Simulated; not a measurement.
# Li2W2O4, a composed functional: a self-consistent calculation at fixed positions

Program: an electronic-structure code (development build), plane waves with its own PAW datasets. The cell is a known structure type with other elements put in, at an estimated volume. It was generated, and needn't be a real material.

## Input

Lengths are in Å, energies in eV and positions fractional. Keys for the starting density, mixing and convergence are left out.

```yaml
crystal:
  lattice:
    - [2.867109, 0.0, 0.0]
    - [0.0, 4.64909, 0.0]
    - [0.0, 0.0, 5.872158]
  atoms:
    - { symbol: Li, position: [0.25, 0.25, 0.125] }
    - { symbol: Li, position: [0.75, 0.75, 0.875] }
    - { symbol: W, position: [0.25, 0.25, 0.643] }
    - { symbol: W, position: [0.75, 0.75, 0.357] }
    - { symbol: O, position: [0.25, 0.75, 0.136] }
    - { symbol: O, position: [0.75, 0.25, 0.864] }
    - { symbol: O, position: [0.25, 0.75, 0.6] }
    - { symbol: O, position: [0.75, 0.25, 0.4] }
kpoints:
  mp_grid: { grid: [4, 3, 2], shift: [0, 0, 0] }
magnetization:
  spin_polarized: false
scf:
  occupations: { method: gaussian, width: 0.2731 }
hamiltonian:
  pseudopotentials: { kind: paw }
  xc:
    exchange: pbe
    correlation: pbe
    exx: { coeff: 0.431, omega: 0.307 }
basis:
  ecutwfc: 420
```

## Result

The hybrid ran on the mesh above. Its free energy and density were then corrected to a 6×4×3 mesh, by adding the change that a PBE run showed between the two meshes.

- Free energy: -23448.9076 eV per cell, -2931.1134 eV per atom (its zero depends on the PAW datasets)
- Valence electrons: 58
- k-points at the start of the run: 12
- Spin: not polarised

Electrons near each atom are the smooth valence density's integral over a sphere (radii in Å: Li 1.40, W 1.40, O 0.95). The spheres may overlap, only waves up to 11 Å⁻¹ are summed, and the values aren't ionic charges.

| Atom | Electrons |
|---|---|
| Li 1 | 3.16 |
| Li 2 | 3.16 |
| W 3 | 13.09 |
| W 4 | 13.09 |
| O 5 | 5.91 |
| O 6 | 5.91 |
| O 7 | 5.85 |
| O 8 | 5.85 |

Long-wave Fourier components of the smooth valence density, as its integral over the cell times exp(-iG·r), in electrons:

| h k l | d, Å | Re | Im |
|---|---|---|---|
| 0 0 1 | 5.872 | -12.5 | 0.00 |
| 0 1 1 | 3.645 | 12.5 | 0.00 |
| 0 1 -1 | 3.645 | -12.5 | 0.00 |
| 0 0 2 | 2.936 | -1.63 | 0.00 |
| 1 0 1 | 2.576 | 5.58 | 0.00 |
| 1 0 -1 | 2.576 | -5.58 | 0.00 |
| 0 1 2 | 2.482 | 0.58 | 0.00 |
| 0 1 -2 | 2.482 | -0.58 | 0.00 |
| 1 1 0 | 2.440 | 0.88 | 0.00 |
| 1 -1 0 | 2.440 | -0.88 | 0.00 |
| 0 2 0 | 2.325 | -28.1 | 0.00 |
| 1 1 1 | 2.253 | 2.88 | 0.00 |
| 1 1 -1 | 2.253 | 2.88 | 0.00 |
| 1 -1 1 | 2.253 | -2.88 | 0.00 |

This state isn't known to be the ground state.
